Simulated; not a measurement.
# Se8Ho4Cu2K2, PBE: a self-consistent calculation at fixed positions

Program: an electronic-structure code (development build), plane waves with its own PAW datasets. The cell is strained, with displaced atoms. It was generated, and needn't be a real material.

## Input

Lengths are in Å, energies in eV and positions fractional. Keys for the starting density, mixing and convergence are left out.

```yaml
crystal:
  lattice:
    - [4.069613, -0.070732, -0.096345]
    - [2.154385, -6.869413, -0.011348]
    - [0.335301, 0.075806, -13.638534]
  atoms:
    - { symbol: Se, position: [0.43016, 0.122909, 0.747177] }
    - { symbol: Se, position: [0.559655, 0.869398, 0.246357] }
    - { symbol: Se, position: [0.995294, 0.996832, 0.99794] }
    - { symbol: Se, position: [0.001283, 0.994588, 0.499346] }
    - { symbol: Se, position: [0.729164, 0.537053, 0.890394] }
    - { symbol: Se, position: [0.269635, 0.468003, 0.392132] }
    - { symbol: Se, position: [0.271965, 0.468663, 0.111686] }
    - { symbol: Se, position: [0.747263, 0.533994, 0.609667] }
    - { symbol: Ho, position: [0.647478, 0.740194, 0.06189] }
    - { symbol: Ho, position: [0.345835, 0.277529, 0.562384] }
    - { symbol: Ho, position: [0.379011, 0.262454, 0.937196] }
    - { symbol: Ho, position: [0.638868, 0.735549, 0.433079] }
    - { symbol: Cu, position: [0.846521, 0.309546, 0.752071] }
    - { symbol: Cu, position: [0.164221, 0.679045, 0.249956] }
    - { symbol: K, position: [0.113452, 0.766724, 0.750964] }
    - { symbol: K, position: [0.890114, 0.228779, 0.24965] }
kpoints:
  mp_grid: { grid: [5, 3, 2], shift: [0.5, 0.0, 0.5] }
magnetization:
  spin_polarized: false
scf:
  occupations: { method: fermi_dirac }
  lower_state_search: "off"
hamiltonian:
  pseudopotentials: { kind: paw }
  xc: pbe
basis:
  ecutwfc: 420
```

## Result

- Free energy: -105367.9141 eV per cell, -6585.4946 eV per atom (its zero depends on the PAW datasets)
- Energy extrapolated to zero smearing: -105366.5862 eV per cell
- Valence electrons: 268
- k-points at the start of the run: 15
- Spin: not polarised

Electrons near each atom are the smooth valence density's integral over a sphere (radii in Å: Se 1.40, Ho 1.40, Cu 1.40, K 1.40). The spheres may overlap, only waves up to 11 Å⁻¹ are summed, and the values aren't ionic charges.

| Atom | Electrons |
|---|---|
| Se 1 | 15.21 |
| Se 2 | 15.24 |
| Se 3 | 15.09 |
| Se 4 | 15.08 |
| Se 5 | 15.18 |
| Se 6 | 15.22 |
| Se 7 | 15.20 |
| Se 8 | 15.21 |
| Ho 9 | 19.03 |
| Ho 10 | 19.04 |
| Ho 11 | 18.97 |
| Ho 12 | 19.01 |
| Cu 13 | 18.67 |
| Cu 14 | 18.72 |
| K 15 | 7.92 |
| K 16 | 7.90 |

Long-wave Fourier components of the smooth valence density, as its integral over the cell times exp(-iG·r), in electrons:

| h k l | d, Å | Re | Im |
|---|---|---|---|
| 0 0 1 | 13.626 | 0.39 | -0.30 |
| 0 1 0 | 6.831 | -27.6 | 1.75 |
| 0 0 2 | 6.813 | 12.7 | 0.57 |
| 0 1 -1 | 6.136 | -56.5 | -0.62 |
| 0 1 1 | 6.077 | 60.9 | 1.45 |
| 0 1 -2 | 4.853 | 5.36 | -0.01 |
| 0 1 2 | 4.795 | 4.72 | 0.90 |
| 0 0 3 | 4.542 | -0.52 | 0.01 |
| 1 1 0 | 3.933 | -21.0 | 1.82 |
| 1 0 0 | 3.858 | -16.0 | -0.21 |
| 1 1 1 | 3.824 | 24.6 | 0.76 |
| 0 1 -3 | 3.804 | -11.9 | 3.00 |
| 1 0 1 | 3.762 | -24.8 | 5.61 |
| 0 1 3 | 3.761 | 14.7 | -1.61 |

This state isn't known to be the ground state.
